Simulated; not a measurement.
# Y2Cd2O7BaAuSn3, a composed functional: a self-consistent calculation at fixed positions

Program: an electronic-structure code (development build), plane waves with its own PAW datasets. The cell is a stack of two films. It was generated, and needn't be a real material.

## Input

Lengths are in Å, energies in eV and positions fractional. Keys for the starting density, mixing and convergence are left out.

```yaml
crystal:
  lattice:
    - [5.646711, 0.065778, -0.106286]
    - [-2.019495, 5.876344, -0.083734]
    - [-0.191691, -0.205155, 10.165591]
  atoms:
    - { symbol: "Y", position: [0.74912, 0.311956, 0.178084] }
    - { symbol: "Y", position: [0.137933, 0.916854, 0.177521] }
    - { symbol: Cd, position: [0.736929, 0.910322, 0.477203] }
    - { symbol: Cd, position: [0.277441, 0.448662, 0.392165] }
    - { symbol: O, position: [0.502096, 0.67705, 0.437017] }
    - { symbol: O, position: [0.857326, 0.027656, 0.322217] }
    - { symbol: O, position: [0.02245, 0.19529, 0.032911] }
    - { symbol: O, position: [0.791988, 0.66544, 0.064605] }
    - { symbol: O, position: [0.386076, 0.256664, 0.292484] }
    - { symbol: O, position: [0.078927, 0.5517, 0.290339] }
    - { symbol: O, position: [0.492875, 0.964501, 0.064852] }
    - { symbol: Ba, position: [0.578301, 0.973669, 0.76673] }
    - { symbol: Au, position: [0.279105, 0.367572, 0.922331] }
    - { symbol: Sn, position: [0.914079, 0.63575, 0.587587] }
    - { symbol: Sn, position: [0.288138, 0.382487, 0.653347] }
    - { symbol: Sn, position: [0.871435, 0.552727, 0.876385] }
kpoints:
  mp_grid: { grid: [4, 3, 2], shift: [0.0, 0.5, 0.5] }
magnetization:
  spin_polarized: false
scf:
  occupations: { method: fermi_dirac, width: 0.0873 }
  lower_state_search: "off"
hamiltonian:
  pseudopotentials: { kind: paw }
  xc: { exchange: { pbe: 0.28, rpw86: 0.72 }, correlation: lyp }
basis:
  ecutwfc: 420
```

## Result

- Free energy: -65665.6993 eV per cell, -4104.1062 eV per atom (its zero depends on the PAW datasets)
- Energy extrapolated to zero smearing: -65665.6178 eV per cell
- Valence electrons: 175
- k-points at the start of the run: 12
- Spin: not polarised

Electrons near each atom are the smooth valence density's integral over a sphere (radii in Å: Y 1.40, Cd 1.40, O 0.95, Ba 1.40, Au 1.40, Sn 1.40). The spheres may overlap, only waves up to 11 Å⁻¹ are summed, and the values aren't ionic charges.

| Atom | Electrons |
|---|---|
| Y 1 | 8.81 |
| Y 2 | 8.77 |
| Cd 3 | 20.21 |
| Cd 4 | 20.87 |
| O 5 | 6.25 |
| O 6 | 5.71 |
| O 7 | 5.63 |
| O 8 | 5.58 |
| O 9 | 5.77 |
| O 10 | 5.80 |
| O 11 | 5.51 |
| Ba 12 | 7.33 |
| Au 13 | 17.94 |
| Sn 14 | 12.26 |
| Sn 15 | 12.26 |
| Sn 16 | 12.20 |

Long-wave Fourier components of the smooth valence density, as its integral over the cell times exp(-iG·r), in electrons:

| h k l | d, Å | Re | Im |
|---|---|---|---|
| 0 0 1 | 10.154 | -11.8 | -13.6 |
| 0 1 0 | 5.896 | -27.2 | -5.12 |
| 1 0 0 | 5.357 | 6.89 | -5.08 |
| 0 1 -1 | 5.191 | 3.19 | -6.99 |
| 0 0 2 | 5.077 | 17.5 | 17.3 |
| 0 1 1 | 5.012 | -2.43 | -31.6 |
| 1 0 -1 | 4.836 | 8.33 | -3.35 |
| 1 -1 0 | 4.785 | 25.3 | 24.9 |
| 1 0 1 | 4.646 | 4.31 | -7.63 |
| 1 -1 -1 | 4.347 | -18.8 | -29.3 |
| 1 -1 1 | 4.311 | -8.35 | -24.9 |
| 0 1 -2 | 3.926 | -7.51 | 33.4 |
| 1 0 -2 | 3.778 | -15.2 | 19.3 |
| 0 1 2 | 3.773 | 7.53 | -5.19 |

This state isn't known to be the ground state.
